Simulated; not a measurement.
# Cd2Rh4O8, PBE: a self-consistent calculation at fixed positions

Program: an electronic-structure code (development build), plane waves with its own PAW datasets. The cell is strained, with displaced atoms. It was generated, and needn't be a real material.

## Input

Lengths are in Å, energies in eV and positions fractional. Keys for the starting density, mixing and convergence are left out.

```yaml
crystal:
  lattice:
    - [0.075708, 4.21296, 4.521859]
    - [4.288828, -0.110607, 4.708174]
    - [4.298573, 4.409019, -0.120352]
  atoms:
    - { symbol: Cd, position: [0.964007, 0.996238, 0.040596] }
    - { symbol: Cd, position: [0.200829, 0.303583, 0.221718] }
    - { symbol: Rh, position: [0.643049, 0.656083, 0.561374] }
    - { symbol: Rh, position: [0.107332, 0.642692, 0.649992] }
    - { symbol: Rh, position: [0.624278, 0.658205, 0.090552] }
    - { symbol: Rh, position: [0.593822, 0.155298, 0.607923] }
    - { symbol: O, position: [0.404539, 0.38531, 0.407644] }
    - { symbol: O, position: [0.446127, 0.884789, 0.827549] }
    - { symbol: O, position: [0.368067, 0.411335, 0.836028] }
    - { symbol: O, position: [0.904339, 0.400391, 0.856469] }
    - { symbol: O, position: [0.872197, 0.373561, 0.371296] }
    - { symbol: O, position: [0.894482, 0.869228, 0.805327] }
    - { symbol: O, position: [0.345835, 0.817435, 0.426455] }
    - { symbol: O, position: [0.843483, 0.886265, 0.374489] }
kpoints:
  mp_grid: { grid: [4, 4, 4], shift: [0.5, 0.0, 0.5] }
magnetization:
  spin_polarized: false
scf:
  occupations: { method: fermi_dirac }
  lower_state_search: "off"
hamiltonian:
  pseudopotentials: { kind: paw }
  xc: pbe
basis:
  ecutwfc: 420
```

## Result

- Free energy: -46642.0817 eV per cell, -3331.5773 eV per atom (its zero depends on the PAW datasets)
- Energy extrapolated to zero smearing: -46642.0100 eV per cell
- Valence electrons: 156
- k-points at the start of the run: 32
- Spin: not polarised

Electrons near each atom are the smooth valence density's integral over a sphere (radii in Å: Cd 1.40, Rh 1.40, O 0.95). The spheres may overlap, only waves up to 11 Å⁻¹ are summed, and the values aren't ionic charges.

| Atom | Electrons |
|---|---|
| Cd 1 | 19.30 |
| Cd 2 | 19.68 |
| Rh 3 | 16.41 |
| Rh 4 | 17.49 |
| Rh 5 | 16.24 |
| Rh 6 | 16.92 |
| O 7 | 5.77 |
| O 8 | 5.64 |
| O 9 | 5.67 |
| O 10 | 5.59 |
| O 11 | 5.91 |
| O 12 | 5.91 |
| O 13 | 5.66 |
| O 14 | 5.81 |

Long-wave Fourier components of the smooth valence density, as its integral over the cell times exp(-iG·r), in electrons:

| h k l | d, Å | Re | Im |
|---|---|---|---|
| 0 0 1 | 5.226 | -7.48 | 2.59 |
| 0 1 0 | 5.203 | -8.01 | 9.88 |
| 1 1 1 | 5.053 | -12.2 | -7.06 |
| 1 0 0 | 4.934 | 1.41 | 9.10 |
| 1 1 0 | 4.667 | -6.94 | 6.69 |
| 1 0 1 | 4.358 | 10.7 | -7.52 |
| 0 1 1 | 4.255 | -2.67 | -1.26 |
| 0 1 -1 | 3.299 | 26.4 | -2.96 |
| 1 2 1 | 3.169 | 28.7 | -7.07 |
| 1 0 -1 | 3.120 | 24.8 | 4.86 |
| 2 1 1 | 3.082 | 25.9 | 19.3 |
| 1 1 2 | 3.076 | 29.2 | -10.3 |
| 1 -1 0 | 3.014 | 24.8 | 11.3 |
| 1 2 0 | 2.833 | 34.9 | 23.1 |

This state isn't known to be the ground state.
